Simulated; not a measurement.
# O7SrPb2B2, a composed functional: a self-consistent calculation at fixed positions

Program: an electronic-structure code (development build), plane waves with its own PAW datasets. The cell is a known structure type with other elements put in, at an estimated volume. It was generated, and needn't be a real material.

## Input

Lengths are in Å, energies in eV and positions fractional. Keys for the starting density, mixing and convergence are left out.

```yaml
crystal:
  lattice:
    - [2.695262, 4.668324, 0.0]
    - [-2.695262, 4.668324, 0.0]
    - [0.0, -3.112212, 8.770359]
  atoms:
    - { symbol: O, position: [0.5, 0.4999, 0.4999] }
    - { symbol: O, position: [0.3205, 0.9572, 0.7927] }
    - { symbol: O, position: [0.515, 0.3205, 0.7927] }
    - { symbol: O, position: [0.9572, 0.515, 0.7927] }
    - { symbol: O, position: [0.485, 0.0428, 0.2073] }
    - { symbol: O, position: [0.0428, 0.6795, 0.2073] }
    - { symbol: O, position: [0.6795, 0.485, 0.2073] }
    - { symbol: Sr, position: [0.0, 0.0, 0.0] }
    - { symbol: Pb, position: [0.5704, 0.5703, 0.7111] }
    - { symbol: Pb, position: [0.4296, 0.4297, 0.2889] }
    - { symbol: B, position: [0.7353, 0.7352, 0.2058] }
    - { symbol: B, position: [0.2647, 0.2648, 0.7942] }
kpoints:
  mp_grid: { grid: [4, 4, 2], shift: [0.0, 0.0, 0.5] }
magnetization:
  spin_polarized: false
scf:
  occupations: { method: fermi_dirac, width: 0.1408 }
  lower_state_search: "off"
hamiltonian:
  pseudopotentials: { kind: paw }
  xc: { exchange: r2scan, correlation: pbe }
basis:
  ecutwfc: 500
```

## Result

- Free energy: -31682.0332 eV per cell, -2640.1694 eV per atom (its zero depends on the PAW datasets)
- Energy extrapolated to zero smearing: -31681.9787 eV per cell
- Valence electrons: 86
- k-points at the start of the run: 16
- Spin: not polarised

Electrons near each atom are the smooth valence density's integral over a sphere (radii in Å: O 0.95, Sr 1.40, Pb 1.40, B 1.15). The spheres may overlap, only waves up to 11 Å⁻¹ are summed, and the values aren't ionic charges.

| Atom | Electrons |
|---|---|
| O 1 | 5.95 |
| O 2 | 5.88 |
| O 3 | 5.88 |
| O 4 | 5.88 |
| O 5 | 5.88 |
| O 6 | 5.88 |
| O 7 | 5.88 |
| Sr 8 | 7.88 |
| Pb 9 | 13.20 |
| Pb 10 | 13.20 |
| B 11 | 3.68 |
| B 12 | 3.68 |

Long-wave Fourier components of the smooth valence density, as its integral over the cell times exp(-iG·r), in electrons:

| h k l | d, Å | Re | Im |
|---|---|---|---|
| 0 0 1 | 8.770 | 7.35 | 0.00 |
| 0 1 0 | 4.596 | -22.6 | 0.00 |
| 1 0 0 | 4.596 | -22.6 | 0.00 |
| 1 1 -1 | 4.596 | -22.6 | 0.00 |
| 0 1 -1 | 4.399 | 14.1 | 0.00 |
| 1 0 -1 | 4.399 | 14.1 | 0.00 |
| 1 1 0 | 4.399 | 14.1 | 0.00 |
| 0 0 2 | 4.385 | -36.2 | 0.01 |
| 0 1 1 | 3.807 | 14.3 | 0.01 |
| 1 0 1 | 3.807 | 14.3 | 0.00 |
| 1 1 -2 | 3.807 | 14.3 | 0.00 |
| 0 1 -2 | 3.492 | 10.4 | 0.00 |
| 1 0 -2 | 3.492 | 10.4 | 0.01 |
| 1 1 1 | 3.492 | 10.4 | -0.01 |

This state isn't known to be the ground state.
